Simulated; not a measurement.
# Rb3Au3Sn2, a composed functional: a self-consistent calculation at fixed positions

Program: an electronic-structure code (development build), plane waves with its own PAW datasets. The cell is a slab in vacuum. It was generated, and needn't be a real material.

## Input

Lengths are in Å, energies in eV and positions fractional. Keys for the starting density, mixing and convergence are left out.

```yaml
crystal:
  lattice:
    - [6.481706, 0.0, 0.0]
    - [-0.034334, -8.207638, 0.0]
    - [0.0, 0.0, 21.29437303]
  atoms:
    - { symbol: Rb, position: [0.920044, 0.792962, 0.60083352] }
    - { symbol: Rb, position: [0.491737, 0.462769, 0.56391689] }
    - { symbol: Rb, position: [0.951759, 0.768492, 0.39916648] }
    - { symbol: Au, position: [0.682457, 0.138274, 0.47891302] }
    - { symbol: Au, position: [0.185904, 0.110681, 0.48024307] }
    - { symbol: Au, position: [0.957997, 0.249669, 0.59518778] }
    - { symbol: Sn, position: [0.452351, 0.870948, 0.4761139] }
    - { symbol: Sn, position: [0.948196, 0.365096, 0.48933758] }
kpoints:
  mp_grid: { grid: [3, 3, 1], shift: [0.5, 0.0, 0.0] }
magnetization:
  spin_polarized: false
scf:
  occupations: { method: fermi_dirac }
  lower_state_search: "off"
hamiltonian:
  pseudopotentials: { kind: paw }
  xc: { exchange: rpbe, correlation: pbe }
efield:
  axis: 3
  dipole_correction: true
  amplitude: -0.004
basis:
  ecutwfc: 420
```

## Result

- Free energy: -61378.2806 eV per cell, -7672.2851 eV per atom (its zero depends on the PAW datasets)
- Energy extrapolated to zero smearing: -61378.1522 eV per cell
- Valence electrons: 112
- k-points at the start of the run: 5
- Spin: not polarised

Electrons near each atom are the smooth valence density's integral over a sphere (radii in Å: Rb 1.40, Au 1.40, Sn 1.40). The spheres may overlap, only waves up to 11 Å⁻¹ are summed, and the values aren't ionic charges.

| Atom | Electrons |
|---|---|
| Rb 1 | 7.44 |
| Rb 2 | 7.47 |
| Rb 3 | 7.45 |
| Au 4 | 17.87 |
| Au 5 | 17.85 |
| Au 6 | 17.86 |
| Sn 7 | 12.26 |
| Sn 8 | 12.47 |

Long-wave Fourier components of the smooth valence density, as its integral over the cell times exp(-iG·r), in electrons:

| h k l | d, Å | Re | Im |
|---|---|---|---|
| 0 0 1 | 21.294 | -103 | 6.20 |
| 0 0 2 | 10.647 | 78.9 | -7.89 |
| 0 1 0 | 8.208 | 21.0 | -29.8 |
| 0 1 1 | 7.659 | -12.1 | 22.8 |
| 0 1 -1 | 7.659 | -28.9 | 35.2 |
| 0 0 3 | 7.098 | -50.0 | 2.92 |
| 0 1 2 | 6.500 | 6.63 | -15.1 |
| 0 1 -2 | 6.500 | 32.0 | -38.3 |
| 1 0 0 | 6.482 | 21.9 | 9.81 |
| 1 0 1 | 6.201 | -20.3 | -0.65 |
| 1 0 -1 | 6.201 | -13.7 | -15.2 |
| 1 0 2 | 5.536 | 10.1 | -8.35 |
| 1 0 -2 | 5.536 | -0.46 | 14.6 |
| 0 1 3 | 5.369 | -6.90 | 7.26 |

This state isn't known to be the ground state.
